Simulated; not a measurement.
# Rh4B2, a composed functional: a self-consistent calculation at fixed positions

Program: an electronic-structure code (development build), plane waves with its own PAW datasets. The cell is a known structure type with other elements put in, at an estimated volume. It was generated, and needn't be a real material.

## Input

Lengths are in Å, energies in eV and positions fractional. Keys for the starting density, mixing and convergence are left out.

```yaml
crystal:
  lattice:
    - [4.36118093, 0.0, 0.0]
    - [0.0, 4.36118093, 0.0]
    - [0.0, 0.0, 2.77668557]
  atoms:
    - { symbol: Rh, position: [0.3069, 0.3069, 0.0] }
    - { symbol: Rh, position: [0.1931, 0.8069, 0.5] }
    - { symbol: Rh, position: [0.6931, 0.6931, 0.0] }
    - { symbol: Rh, position: [0.8069, 0.1931, 0.5] }
    - { symbol: B, position: [0.0, 0.0, 0.0] }
    - { symbol: B, position: [0.5, 0.5, 0.5] }
kpoints:
  mp_grid: { grid: [4, 4, 6], shift: [0.5, 0.5, 0.5] }
magnetization:
  spin_polarized: false
scf:
  occupations: { method: fermi_dirac }
  lower_state_search: "off"
hamiltonian:
  pseudopotentials: { kind: paw }
  xc: { exchange: rpw86, correlation: lyp }
basis:
  ecutwfc: 420
```

## Result

- Free energy: -26079.6594 eV per cell, -4346.6099 eV per atom (its zero depends on the PAW datasets)
- Energy extrapolated to zero smearing: -26079.5997 eV per cell
- Valence electrons: 74
- k-points at the start of the run: 9
- Spin: not polarised

Electrons near each atom are the smooth valence density's integral over a sphere (radii in Å: Rh 1.40, B 1.15). The spheres may overlap, only waves up to 11 Å⁻¹ are summed, and the values aren't ionic charges.

| Atom | Electrons |
|---|---|
| Rh 1 | 17.80 |
| Rh 2 | 17.80 |
| Rh 3 | 17.80 |
| Rh 4 | 17.80 |
| B 5 | 5.50 |
| B 6 | 5.50 |

Long-wave Fourier components of the smooth valence density, as its integral over the cell times exp(-iG·r), in electrons:

| h k l | d, Å | Re | Im |
|---|---|---|---|
| 1 1 0 | 3.084 | 8.52 | 0.00 |
| 1 -1 0 | 3.084 | 8.52 | 0.00 |
| 0 1 1 | 2.342 | -9.72 | 0.00 |
| 0 1 -1 | 2.342 | -9.72 | 0.00 |
| 1 0 1 | 2.342 | -9.72 | 0.00 |
| 1 0 -1 | 2.342 | -9.72 | 0.00 |
| 0 2 0 | 2.181 | -21.3 | 0.00 |
| 2 0 0 | 2.181 | -21.3 | 0.00 |
| 1 1 1 | 2.063 | -24.7 | 0.00 |
| 1 1 -1 | 2.063 | -24.7 | 0.00 |
| 1 -1 1 | 2.063 | 24.7 | 0.00 |
| 1 -1 -1 | 2.063 | 24.7 | 0.00 |
| 1 2 0 | 1.950 | 16.0 | 0.00 |
| 1 -2 0 | 1.950 | -16.0 | 0.00 |

This state isn't known to be the ground state.
